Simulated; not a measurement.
# VF3K, r2SCAN: a self-consistent calculation at fixed positions

Program: an electronic-structure code (development build), plane waves with its own PAW datasets. The cell is disordered. It was generated, and needn't be a real material.

## Input

Lengths are in Å, energies in eV and positions fractional. Keys for the starting density, mixing and convergence are left out.

```yaml
crystal:
  lattice:
    - [4.652448, -0.057751, -1.167047]
    - [-0.491778, 3.574431, -0.168334]
    - [0.074162, -0.425838, 4.706089]
  atoms:
    - { symbol: V, position: [0.620137, 0.855803, 0.81152] }
    - { symbol: F, position: [0.304399, 0.07877, 0.026575] }
    - { symbol: F, position: [0.33276, 0.291474, 0.721517] }
    - { symbol: F, position: [0.04298, 0.019099, 0.727153] }
    - { symbol: K, position: [0.073345, 0.56672, 0.277336] }
kpoints:
  mp_grid: { grid: [4, 5, 4], shift: [0.0, 0.5, 0.0] }
magnetization:
  spin_polarized: false
scf:
  occupations: { method: cold, width: 0.0398 }
  lower_state_search: "off"
hamiltonian:
  pseudopotentials: { kind: paw }
  xc: r2scan
basis:
  ecutwfc: 500
```

## Result

- Free energy: -6880.9092 eV per cell, -1376.1818 eV per atom (its zero depends on the PAW datasets)
- Energy extrapolated to zero smearing: -6880.9091 eV per cell
- Valence electrons: 43
- k-points at the start of the run: 42
- Spin: not polarised

Electrons near each atom are the smooth valence density's integral over a sphere (radii in Å: V 1.40, F 0.96, K 1.40). The spheres may overlap, only waves up to 11 Å⁻¹ are summed, and the values aren't ionic charges.

| Atom | Electrons |
|---|---|
| V 1 | 11.68 |
| F 2 | 6.82 |
| F 3 | 6.80 |
| F 4 | 6.83 |
| K 5 | 7.92 |

Long-wave Fourier components of the smooth valence density, as its integral over the cell times exp(-iG·r), in electrons:

| h k l | d, Å | Re | Im |
|---|---|---|---|
| 1 0 0 | 4.605 | -0.71 | -9.13 |
| 0 0 1 | 4.534 | 6.87 | 14.2 |
| 1 0 -1 | 3.727 | -2.85 | 6.87 |
| 0 1 0 | 3.526 | 9.98 | 0.42 |
| 1 -1 0 | 3.061 | 7.25 | 0.93 |
| 0 1 -1 | 3.052 | 5.72 | -11.8 |
| 1 0 1 | 2.891 | -7.22 | -8.41 |
| 1 1 0 | 2.595 | -12.8 | 0.75 |
| 0 1 1 | 2.575 | 7.48 | 11.4 |
| 1 1 -1 | 2.568 | -8.11 | -2.32 |
| 1 -1 -1 | 2.554 | 5.71 | -16.0 |
| 1 -1 1 | 2.520 | -5.29 | 12.3 |
| 2 0 0 | 2.303 | 0.92 | -4.97 |
| 2 0 -1 | 2.296 | -6.13 | -0.11 |

This state isn't known to be the ground state.
